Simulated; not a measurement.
# Bi2O6Al2, PBE: a self-consistent calculation at fixed positions

Program: an electronic-structure code (development build), plane waves with its own PAW datasets. The cell matches entry 4002369 of the Crystallography Open Database, at 1.039 times its volume per atom.

## Input

Lengths are in Å, energies in eV and positions fractional. Keys for the starting density, mixing and convergence are left out.

```yaml
crystal:
  lattice:
    - [2.722214, 4.715007, 0.0]
    - [-2.722214, 4.715007, 0.0]
    - [0.0, -3.143338, 4.521729]
  atoms:
    - { symbol: Bi, position: [0.0, 0.0, 0.0] }
    - { symbol: Bi, position: [0.5, 0.5, 0.5] }
    - { symbol: O, position: [0.4907, 0.4354, 0.8743] }
    - { symbol: O, position: [0.9482, 0.4907, 0.8743] }
    - { symbol: O, position: [0.4354, 0.9482, 0.8743] }
    - { symbol: O, position: [0.4482, 0.9354, 0.3743] }
    - { symbol: O, position: [0.9354, 0.9907, 0.3743] }
    - { symbol: O, position: [0.9907, 0.4482, 0.3743] }
    - { symbol: Al, position: [0.2222, 0.2222, 0.6666] }
    - { symbol: Al, position: [0.7222, 0.7222, 0.1666] }
kpoints:
  mp_grid: { grid: [4, 4, 4], shift: [0.0, 0.0, 0.5] }
magnetization:
  spin_polarized: false
scf:
  occupations: { method: fermi_dirac }
  lower_state_search: "off"
hamiltonian:
  pseudopotentials: { kind: paw }
  xc: pbe
basis:
  ecutwfc: 420
```

## Result

- Free energy: -29278.3294 eV per cell, -2927.8329 eV per atom (its zero depends on the PAW datasets)
- Energy extrapolated to zero smearing: -29278.3294 eV per cell
- Valence electrons: 72
- k-points at the start of the run: 10
- Spin: not polarised

Electrons near each atom are the smooth valence density's integral over a sphere (radii in Å: Bi 1.40, O 0.95, Al 1.40). The spheres may overlap, only waves up to 11 Å⁻¹ are summed, and the values aren't ionic charges.

| Atom | Electrons |
|---|---|
| Bi 1 | 12.64 |
| Bi 2 | 12.64 |
| O 3 | 5.75 |
| O 4 | 5.75 |
| O 5 | 5.75 |
| O 6 | 5.75 |
| O 7 | 5.75 |
| O 8 | 5.75 |
| Al 9 | 3.51 |
| Al 10 | 3.51 |

Long-wave Fourier components of the smooth valence density, as its integral over the cell times exp(-iG·r), in electrons:

| h k l | d, Å | Re | Im |
|---|---|---|---|
| 0 1 -1 | 3.872 | 9.67 | 6.71 |
| 1 0 -1 | 3.872 | 9.67 | 6.71 |
| 1 1 0 | 3.872 | 9.67 | -6.71 |
| 0 1 1 | 2.753 | 9.71 | -6.20 |
| 1 0 1 | 2.753 | 9.71 | -6.20 |
| 1 1 -2 | 2.753 | 9.71 | 6.20 |
| 1 2 -1 | 2.722 | 5.95 | 0.00 |
| 1 -1 0 | 2.722 | 5.95 | 0.00 |
| 2 1 -1 | 2.722 | 5.95 | 0.00 |
| 1 2 -2 | 2.332 | -3.61 | -3.53 |
| 2 1 -2 | 2.332 | 3.61 | 3.53 |
| 1 -1 1 | 2.332 | 3.61 | -3.53 |
| 1 -1 -1 | 2.332 | -3.61 | -3.53 |
| 1 2 0 | 2.332 | 3.61 | -3.53 |

This state isn't known to be the ground state.
